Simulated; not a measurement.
# BrBi2O4Yb, r2SCAN +U: a self-consistent calculation at fixed positions

Program: an electronic-structure code (development build), plane waves with its own PAW datasets. The cell is strained, with displaced atoms. It was generated, and needn't be a real material.

## Input

Lengths are in Å, energies in eV and positions fractional. Keys for the starting density, mixing and convergence are left out.

```yaml
crystal:
  lattice:
    - [3.812697, 0.005847, -0.039924]
    - [0.005847, 3.771847, 0.03893]
    - [-0.094704, 0.092347, 9.10968]
  atoms:
    - { symbol: Br, position: [0.958771, 0.010734, 0.546529] }
    - { symbol: Bi, position: [0.499552, 0.547516, 0.71073] }
    - { symbol: Bi, position: [0.427135, 0.596677, 0.270477] }
    - { symbol: O, position: [0.462175, 0.055922, 0.813287] }
    - { symbol: O, position: [0.991318, 0.504376, 0.821734] }
    - { symbol: O, position: [0.539621, 0.104358, 0.170843] }
    - { symbol: O, position: [0.998819, 0.527284, 0.136452] }
    - { symbol: Yb, position: [0.011878, 0.029983, 0.009552] }
kpoints:
  mp_grid: { grid: [5, 5, 2], shift: [0.0, 0.0, 0.5] }
magnetization:
  spin_polarized: true
scf:
  occupations: { method: fermi_dirac }
hamiltonian:
  pseudopotentials: { kind: paw }
  xc: r2scan
  hubbard:
    projectors: all-electron-ortho-atomic
    sites: [{ species: Yb, l: f, u_eff: 7.38 }]
    double_counting: amf
basis:
  ecutwfc: 500
```

## Result

- Free energy: -43700.8507 eV per cell, -5462.6063 eV per atom (its zero depends on the PAW datasets)
- Energy extrapolated to zero smearing: -43700.8496 eV per cell
- Valence electrons: 85
- k-points at the start of the run: 25
- Spin: collinear
- Total spin moment of the cell: about -1.0 μB

Electrons near each atom are the smooth valence density's integral over a sphere (radii in Å: Br 1.40, Bi 1.40, O 0.95, Yb 1.40). The spheres may overlap, only waves up to 11 Å⁻¹ are summed, and the values aren't ionic charges. The spin moments are the program's own, from other spheres that don't overlap.

| Atom | Electrons | Spin moment, μB |
|---|---|---|
| Br 1 | 6.19 | 0.00 |
| Bi 2 | 13.00 | 0.00 |
| Bi 3 | 12.89 | 0.00 |
| O 4 | 5.77 | 0.00 |
| O 5 | 5.75 | 0.00 |
| O 6 | 5.78 | 0.00 |
| O 7 | 5.82 | 0.00 |
| Yb 8 | 21.85 | -1.00 |

Eigenvalues of the Hubbard occupation matrices (spin up; spin down):

- Yb 8 4f: 0.01 1.00 1.00 1.00 1.00 1.00 1.00; 1.00 1.00 1.00 1.00 1.00 1.00 1.00

Long-wave Fourier components of the smooth valence density, as the integral over the cell of the density times exp(-iG·r), in electrons:

| h k l | d, Å | Re | Im |
|---|---|---|---|
| 0 0 1 | 9.107 | 22.8 | 1.46 |
| 0 0 2 | 4.553 | -7.30 | -9.09 |
| 1 0 0 | 3.812 | 4.29 | -4.21 |
| 0 1 0 | 3.771 | 3.69 | 0.73 |
| 1 0 -1 | 3.543 | 21.2 | -1.18 |
| 0 1 1 | 3.510 | 17.1 | -6.91 |
| 1 0 1 | 3.490 | 16.5 | -1.71 |
| 0 1 -1 | 3.459 | 13.4 | -4.92 |
| 0 0 3 | 3.036 | 5.34 | -3.93 |
| 1 0 -2 | 2.954 | 31.1 | 4.56 |
| 0 1 2 | 2.934 | 27.9 | -7.55 |
| 1 0 2 | 2.893 | 35.6 | 0.76 |
| 0 1 -2 | 2.876 | 29.4 | -6.27 |
| 1 1 0 | 2.686 | 15.2 | -2.18 |

This state isn't known to be the ground state.
